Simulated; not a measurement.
# P4Pd4Sr2, a composed functional: a self-consistent calculation at fixed positions

Program: an electronic-structure code (development build), plane waves with its own PAW datasets. The cell is a crystal's, with a point defect. It was generated, and needn't be a real material.

## Input

Lengths are in Å, energies in eV and positions fractional. Keys for the starting density, mixing and convergence are left out.

```yaml
crystal:
  lattice:
    - [-1.970983, 6.42661, 4.847391]
    - [4.090389, 0.016796, 0.042779]
    - [2.004575, 2.136394, -4.825128]
  atoms:
    - { symbol: P, position: [0.203597, 0.364096, 0.481997] }
    - { symbol: P, position: [0.667895, 0.406969, 0.902034] }
    - { symbol: P, position: [0.350036, 0.67478, 0.043661] }
    - { symbol: P, position: [0.805978, 0.643556, 0.588198] }
    - { symbol: Pd, position: [0.395215, 0.256485, 0.888813] }
    - { symbol: Sr, position: [0.862295, 0.234381, 0.398534] }
    - { symbol: Pd, position: [0.123329, 0.711551, 0.665397] }
    - { symbol: Pd, position: [0.614447, 0.76733, 0.108618] }
    - { symbol: Pd, position: [0.005558, 0.992926, 0.005684] }
    - { symbol: Sr, position: [0.492716, 0.974895, 0.462559] }
kpoints:
  mp_grid: { grid: [3, 5, 4], shift: [0.5, 0.5, 0.5] }
magnetization:
  spin_polarized: false
scf:
  occupations: { method: fermi_dirac, width: 0.0301 }
  lower_state_search: "off"
hamiltonian:
  pseudopotentials: { kind: paw }
  xc: { exchange: slater, correlation: lyp }
basis:
  ecutwfc: 420
```

## Result

- Free energy: -36808.5649 eV per cell, -3680.8565 eV per atom (its zero depends on the PAW datasets)
- Energy extrapolated to zero smearing: -36808.5576 eV per cell
- Valence electrons: 112
- k-points at the start of the run: 30
- Spin: not polarised

Electrons near each atom are the smooth valence density's integral over a sphere (radii in Å: P 1.39, Pd 1.40, Sr 1.40). The spheres may overlap, only waves up to 11 Å⁻¹ are summed, and the values aren't ionic charges.

| Atom | Electrons |
|---|---|
| P 1 | 4.68 |
| P 2 | 5.12 |
| P 3 | 5.40 |
| P 4 | 5.05 |
| Pd 5 | 17.98 |
| Sr 6 | 8.73 |
| Pd 7 | 17.52 |
| Pd 8 | 17.87 |
| Pd 9 | 16.98 |
| Sr 10 | 8.26 |

Long-wave Fourier components of the smooth valence density, as its integral over the cell times exp(-iG·r), in electrons:

| h k l | d, Å | Re | Im |
|---|---|---|---|
| 1 0 0 | 7.849 | -1.96 | -5.06 |
| 0 0 1 | 5.149 | 17.8 | 9.22 |
| 1 0 -1 | 4.851 | -30.2 | -5.54 |
| 2 0 0 | 3.924 | 17.8 | -7.85 |
| 1 0 1 | 3.910 | 9.41 | 8.32 |
| 0 1 0 | 3.797 | 10.9 | 9.68 |
| 1 -1 -1 | 3.741 | 11.1 | 3.98 |
| 1 -1 0 | 3.625 | 9.76 | -2.76 |
| 0 1 1 | 3.622 | 12.5 | -8.53 |
| 2 0 -1 | 3.542 | 14.8 | 1.98 |
| 1 1 0 | 3.242 | 1.67 | 7.33 |
| 2 -1 -1 | 3.176 | 5.87 | 5.75 |
| 1 1 1 | 2.969 | -16.5 | 2.32 |
| 2 -1 0 | 2.946 | -15.7 | 0.70 |

This state isn't known to be the ground state.
